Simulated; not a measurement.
# IrF6Ba, a composed functional: a self-consistent calculation at fixed positions

Program: an electronic-structure code (development build), plane waves with its own PAW datasets. The cell is disordered. It was generated, and needn't be a real material.

## Input

Lengths are in Å, energies in eV and positions fractional. Keys for the starting density, mixing and convergence are left out.

```yaml
crystal:
  lattice:
    - [4.675395, -0.912736, 0.03945]
    - [3.239969, 4.658337, 0.100484]
    - [-0.031621, 0.336437, 4.722466]
  atoms:
    - { symbol: Ir, position: [0.610526, 0.503283, 0.429016] }
    - { symbol: F, position: [0.889973, 0.512717, 0.000321] }
    - { symbol: F, position: [0.106936, 0.494479, 0.501253] }
    - { symbol: F, position: [0.04387, 0.78867, 0.649958] }
    - { symbol: F, position: [0.179487, 0.903959, 0.347106] }
    - { symbol: F, position: [0.843228, 0.222061, 0.068665] }
    - { symbol: F, position: [0.752115, 0.052656, 0.349925] }
    - { symbol: Ba, position: [0.435027, 0.021183, 0.843555] }
kpoints:
  mp_grid: { grid: [4, 4, 4], shift: [0.0, 0.5, 0.0] }
magnetization:
  spin_polarized: false
scf:
  occupations: { method: gaussian, width: 0.185 }
  lower_state_search: "off"
hamiltonian:
  pseudopotentials: { kind: paw }
  xc: { exchange: b88, correlation: pbe }
basis:
  ecutwfc: 420
```

## Result

- Free energy: -22793.6774 eV per cell, -2849.2097 eV per atom (its zero depends on the PAW datasets)
- Energy extrapolated to zero smearing: -22793.5824 eV per cell
- Valence electrons: 69
- k-points at the start of the run: 32
- Spin: not polarised

Electrons near each atom are the smooth valence density's integral over a sphere (radii in Å: Ir 1.40, F 0.96, Ba 1.40). The spheres may overlap, only waves up to 11 Å⁻¹ are summed, and the values aren't ionic charges.

| Atom | Electrons |
|---|---|
| Ir 1 | 15.25 |
| F 2 | 6.58 |
| F 3 | 6.59 |
| F 4 | 6.62 |
| F 5 | 6.61 |
| F 6 | 6.61 |
| F 7 | 6.62 |
| Ba 8 | 7.31 |

Long-wave Fourier components of the smooth valence density, as its integral over the cell times exp(-iG·r), in electrons:

| h k l | d, Å | Re | Im |
|---|---|---|---|
| 0 1 0 | 5.175 | -6.14 | 1.29 |
| 0 0 1 | 4.717 | -13.9 | -8.43 |
| 1 0 0 | 4.355 | 6.81 | 10.1 |
| 1 1 0 | 4.299 | 10.3 | -4.06 |
| 0 1 1 | 3.642 | 1.76 | -8.21 |
| 0 1 -1 | 3.349 | 11.3 | -9.41 |
| 1 0 -1 | 3.274 | -4.16 | 3.16 |
| 1 1 1 | 3.219 | -15.1 | -19.1 |
| 1 1 -1 | 3.138 | -4.87 | 4.39 |
| 1 0 1 | 3.131 | 11.0 | 6.63 |
| 1 -1 0 | 2.817 | -9.44 | -9.57 |
| 1 2 0 | 2.772 | 2.58 | 8.41 |
| 0 2 0 | 2.587 | 17.4 | 0.75 |
| 1 -1 -1 | 2.502 | -12.3 | 4.56 |

This state isn't known to be the ground state.
